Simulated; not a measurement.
# Mg, a composed functional: a self-consistent calculation at fixed positions

Program: an electronic-structure code (development build), plane waves with its own PAW datasets. The system is an isolated atom, molecule or cluster in a periodic box.

## Input

Lengths are in Å, energies in eV and positions fractional. Keys for the starting density, mixing and convergence are left out.

```yaml
crystal:
  lattice:
    - [9.229638, 0.0, 0.0]
    - [0.0, 10.519468, 0.0]
    - [0.0, 0.0, 11.984779]
  atoms:
    - { symbol: Mg, position: [0.236966, 0.173029, 0.626512] }
kpoints:
  mp_grid: { grid: [1, 1, 1], shift: [0.0, 0.0, 0.0] }
magnetization:
  spin_polarized: false
scf:
  occupations: { method: gaussian, width: 0.0719 }
  lower_state_search: "off"
hamiltonian:
  pseudopotentials: { kind: paw }
  xc:
    exchange: { pbe: { weight: 1.0, kappa: 1.277, mu: 0.2616 } }
    correlation: pbe
basis:
  ecutwfc: 420
```

## Result

- Free energy: -1930.9168 eV per cell, -1930.9168 eV per atom (its zero depends on the PAW datasets)
- Energy extrapolated to zero smearing: -1930.9168 eV per cell
- Valence electrons: 10
- k-points at the start of the run: 1
- Spin: not polarised

Electrons near each atom are the smooth valence density's integral over a sphere (radii in Å: Mg 1.40). The spheres may overlap, only waves up to 11 Å⁻¹ are summed, and the values aren't ionic charges.

| Atom | Electrons |
|---|---|
| Mg 1 | 8.70 |

Long-wave Fourier components of the smooth valence density, as its integral over the cell times exp(-iG·r), in electrons:

| h k l | d, Å | Re | Im |
|---|---|---|---|
| 0 0 1 | 11.985 | -6.76 | 6.89 |
| 0 1 0 | 10.520 | 4.44 | -8.46 |
| 1 0 0 | 9.230 | 0.77 | -9.40 |
| 0 1 1 | 7.906 | 2.84 | 8.81 |
| 0 1 -1 | 7.906 | -8.86 | 2.67 |
| 1 0 1 | 7.312 | 5.98 | 6.92 |
| 1 0 -1 | 7.312 | -7.03 | 5.85 |
| 1 1 0 | 6.938 | -7.66 | -4.86 |
| 1 -1 0 | 6.938 | 8.35 | -3.55 |
| 1 1 1 | 6.004 | 8.59 | -2.01 |
| 1 1 -1 | 6.004 | 1.84 | 8.63 |
| 1 -1 1 | 6.004 | -3.22 | 8.22 |
| 1 -1 -1 | 6.004 | -8.15 | -3.38 |
| 0 0 2 | 5.992 | -0.17 | -8.82 |

This state isn't known to be the ground state.
